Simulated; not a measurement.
# Ba2Hg2Ge2S8, a composed functional: a self-consistent calculation at fixed positions

Program: an electronic-structure code (development build), plane waves with its own PAW datasets. The cell is a known structure type with other elements put in, at an estimated volume. It was generated, and needn't be a real material.

## Input

Lengths are in Å, energies in eV and positions fractional. Keys for the starting density, mixing and convergence are left out.

```yaml
crystal:
  lattice:
    - [-10.991495, 0.0, 0.0]
    - [0.0, -5.387346, 3.264098]
    - [0.0, 5.387346, 3.264098]
  atoms:
    - { symbol: Ba, position: [0.0, 0.99968, 0.99968] }
    - { symbol: Ba, position: [0.5, 0.99968, 0.99968] }
    - { symbol: Hg, position: [0.75, 0.60214, 0.26426] }
    - { symbol: Hg, position: [0.25, 0.26426, 0.60214] }
    - { symbol: Ge, position: [0.75, 0.26324, 0.69656] }
    - { symbol: Ge, position: [0.25, 0.69656, 0.26324] }
    - { symbol: S, position: [0.41699, 0.92513, 0.46627] }
    - { symbol: S, position: [0.58301, 0.46627, 0.92513] }
    - { symbol: S, position: [0.08301, 0.92513, 0.46627] }
    - { symbol: S, position: [0.91699, 0.46627, 0.92513] }
    - { symbol: S, position: [0.75, 0.89248, 0.69392] }
    - { symbol: S, position: [0.25, 0.69392, 0.89248] }
    - { symbol: S, position: [0.75, 0.18434, 0.30746] }
    - { symbol: S, position: [0.25, 0.30746, 0.18434] }
kpoints:
  mp_grid: { grid: [2, 3, 3], shift: [0.0, 0.0, 0.0] }
magnetization:
  spin_polarized: false
scf:
  occupations: { method: gaussian, width: 0.0343 }
  lower_state_search: "off"
hamiltonian:
  pseudopotentials: { kind: paw }
  xc: { exchange: { rpbe: 0.31, rpw86: 0.69 }, correlation: pbe }
basis:
  ecutwfc: 420
```

## Result

- Free energy: -55683.2911 eV per cell, -3977.3779 eV per atom (its zero depends on the PAW datasets)
- Energy extrapolated to zero smearing: -55683.2911 eV per cell
- Valence electrons: 136
- k-points at the start of the run: 8
- Spin: not polarised

Electrons near each atom are the smooth valence density's integral over a sphere (radii in Å: Ba 1.40, Hg 1.40, Ge 1.40, S 1.32). The spheres may overlap, only waves up to 11 Å⁻¹ are summed, and the values aren't ionic charges.

| Atom | Electrons |
|---|---|
| Ba 1 | 7.32 |
| Ba 2 | 7.32 |
| Hg 3 | 18.54 |
| Hg 4 | 18.54 |
| Ge 5 | 13.09 |
| Ge 6 | 13.09 |
| S 7 | 5.29 |
| S 8 | 5.29 |
| S 9 | 5.29 |
| S 10 | 5.29 |
| S 11 | 5.34 |
| S 12 | 5.34 |
| S 13 | 5.31 |
| S 14 | 5.31 |

Long-wave Fourier components of the smooth valence density, as its integral over the cell times exp(-iG·r), in electrons:

| h k l | d, Å | Re | Im |
|---|---|---|---|
| 0 0 1 | 5.583 | -4.94 | -6.47 |
| 0 1 0 | 5.583 | -4.94 | -6.47 |
| 2 0 0 | 5.496 | -54.1 | 0.00 |
| 0 1 -1 | 5.387 | -34.9 | 0.00 |
| 1 0 1 | 4.978 | -0.76 | 8.78 |
| 1 0 -1 | 4.978 | 0.76 | 8.78 |
| 1 1 0 | 4.978 | 0.76 | -8.78 |
| 1 -1 0 | 4.978 | -0.76 | -8.78 |
| 1 1 -1 | 4.838 | 18.2 | 0.00 |
| 1 -1 1 | 4.838 | -18.2 | 0.00 |
| 2 0 1 | 3.917 | 25.7 | 8.57 |
| 2 0 -1 | 3.917 | 25.7 | -8.57 |
| 2 1 0 | 3.917 | 25.7 | 8.57 |
| 2 -1 0 | 3.917 | 25.7 | -8.57 |

This state isn't known to be the ground state.
